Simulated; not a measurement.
# GaC, r2SCAN with spin-orbit coupling: a self-consistent calculation at fixed positions

Program: an electronic-structure code (development build), plane waves with its own PAW datasets. The cell is a known structure type with other elements put in, at an estimated volume. It was generated, and needn't be a real material.

## Input

Lengths are in Å, energies in eV and positions fractional. Keys for the starting density, mixing and convergence are left out.

```yaml
crystal:
  lattice:
    - [0.0, 2.388984, 2.388984]
    - [2.388984, 0.0, 2.388984]
    - [2.388984, 2.388984, 0.0]
  atoms:
    - { symbol: Ga, position: [0.0, 0.0, 0.0] }
    - { symbol: C, position: [0.25, 0.25, 0.25] }
kpoints:
  mp_grid: { grid: [6, 6, 6], shift: [0.0, 0.0, 0.0] }
magnetization:
  noncollinear: true
  spin_orbit: true
scf:
  occupations: { method: fermi_dirac }
hamiltonian:
  pseudopotentials: { kind: paw_fr }
  xc: r2scan
basis:
  ecutwfc: 500
```

## Result

- Free energy: -4037.5715 eV per cell, -2018.7858 eV per atom (its zero depends on the PAW datasets)
- Energy extrapolated to zero smearing: -4037.5512 eV per cell
- Valence electrons: 17
- k-points at the start of the run: 16
- Spin: spinor wavefunctions, with every site's spin moment under 0.01 μB

Electrons near each atom are the smooth valence density's integral over a sphere (radii in Å: Ga 1.40, C 1.06). The spheres may overlap, only waves up to 11 Å⁻¹ are summed, and the values aren't ionic charges.

| Atom | Electrons |
|---|---|
| Ga 1 | 12.44 |
| C 2 | 3.70 |

Long-wave Fourier components of the smooth valence density, as its integral over the cell times exp(-iG·r), in electrons:

| h k l | d, Å | Re | Im |
|---|---|---|---|
| 0 0 1 | 2.759 | 8.62 | -2.16 |
| 0 1 0 | 2.759 | 8.62 | -2.16 |
| 1 0 0 | 2.759 | 8.62 | -2.16 |
| 1 1 1 | 2.759 | 8.62 | 2.16 |
| 0 1 1 | 2.389 | 6.23 | 0.00 |
| 1 0 1 | 2.389 | 6.23 | 0.00 |
| 1 1 0 | 2.389 | 6.23 | 0.00 |
| 0 1 -1 | 1.689 | 6.71 | 0.00 |
| 1 0 -1 | 1.689 | 6.71 | 0.00 |
| 1 1 2 | 1.689 | 6.71 | 0.00 |
| 1 2 1 | 1.689 | 6.71 | 0.00 |
| 1 -1 0 | 1.689 | 6.71 | 0.00 |
| 2 1 1 | 1.689 | 6.71 | 0.00 |
| 0 1 2 | 1.441 | 5.15 | 0.31 |

This state isn't known to be the ground state.
